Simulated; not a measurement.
# Mn2Se4Cs4, PBE: a self-consistent calculation at fixed positions

Program: an electronic-structure code (development build), plane waves with its own PAW datasets. The cell matches entry 1539896 of the Crystallography Open Database, at 0.998 times its volume per atom.

## Input

Lengths are in Å, energies in eV and positions fractional. Keys for the starting density, mixing and convergence are left out.

```yaml
crystal:
  lattice:
    - [0.0, 0.0, 6.679429]
    - [7.58381, 0.0, 0.0]
    - [3.791905, 7.156603, -3.339715]
  atoms:
    - { symbol: Mn, position: [0.25, 0.0, 0.0] }
    - { symbol: Mn, position: [0.75, 0.0, 0.0] }
    - { symbol: Se, position: [0.90209, 0.27841, 0.80418] }
    - { symbol: Se, position: [0.09791, 0.72159, 0.19582] }
    - { symbol: Se, position: [0.59791, 0.08259, 0.19582] }
    - { symbol: Se, position: [0.40209, 0.91741, 0.80418] }
    - { symbol: Cs, position: [0.14886, 0.19093, 0.29772] }
    - { symbol: Cs, position: [0.85114, 0.80907, 0.70228] }
    - { symbol: Cs, position: [0.35114, 0.48865, 0.70228] }
    - { symbol: Cs, position: [0.64886, 0.51135, 0.29772] }
kpoints:
  mp_grid: { grid: [3, 3, 3], shift: [0.0, 0.0, 0.5] }
magnetization:
  spin_polarized: false
scf:
  occupations: { method: fermi_dirac }
  lower_state_search: "off"
hamiltonian:
  pseudopotentials: { kind: paw }
  xc: pbe
basis:
  ecutwfc: 420
```

## Result

- Free energy: -52362.1385 eV per cell, -5236.2139 eV per atom (its zero depends on the PAW datasets)
- Energy extrapolated to zero smearing: -52361.8852 eV per cell
- Valence electrons: 130
- k-points at the start of the run: 8
- Spin: not polarised

Electrons near each atom are the smooth valence density's integral over a sphere (radii in Å: Mn 1.40, Se 1.40, Cs 1.40). The spheres may overlap, only waves up to 11 Å⁻¹ are summed, and the values aren't ionic charges.

| Atom | Electrons |
|---|---|
| Mn 1 | 14.19 |
| Mn 2 | 14.19 |
| Se 3 | 15.01 |
| Se 4 | 15.01 |
| Se 5 | 15.01 |
| Se 6 | 15.01 |
| Cs 7 | 6.71 |
| Cs 8 | 6.71 |
| Cs 9 | 6.71 |
| Cs 10 | 6.71 |

Long-wave Fourier components of the smooth valence density, as its integral over the cell times exp(-iG·r), in electrons:

| h k l | d, Å | Re | Im |
|---|---|---|---|
| 0 0 1 | 7.157 | 39.4 | 0.00 |
| 0 1 0 | 6.701 | 39.2 | 0.00 |
| 0 1 1 | 6.701 | 39.2 | 0.00 |
| 1 1 1 | 4.106 | 28.6 | 0.00 |
| 1 1 -1 | 4.106 | -28.6 | 0.00 |
| 1 -1 0 | 4.106 | -28.6 | 0.00 |
| 1 -1 -2 | 4.106 | 28.6 | 0.00 |
| 0 1 2 | 4.038 | 27.5 | 0.00 |
| 0 1 -1 | 4.038 | 27.5 | 0.00 |
| 0 2 1 | 3.792 | -16.3 | 0.00 |
| 0 0 2 | 3.578 | -28.4 | 0.00 |
| 0 2 0 | 3.351 | 13.7 | 0.00 |
| 0 2 2 | 3.351 | 13.7 | 0.00 |
| 2 0 -1 | 3.340 | 39.2 | 0.00 |

This state isn't known to be the ground state.
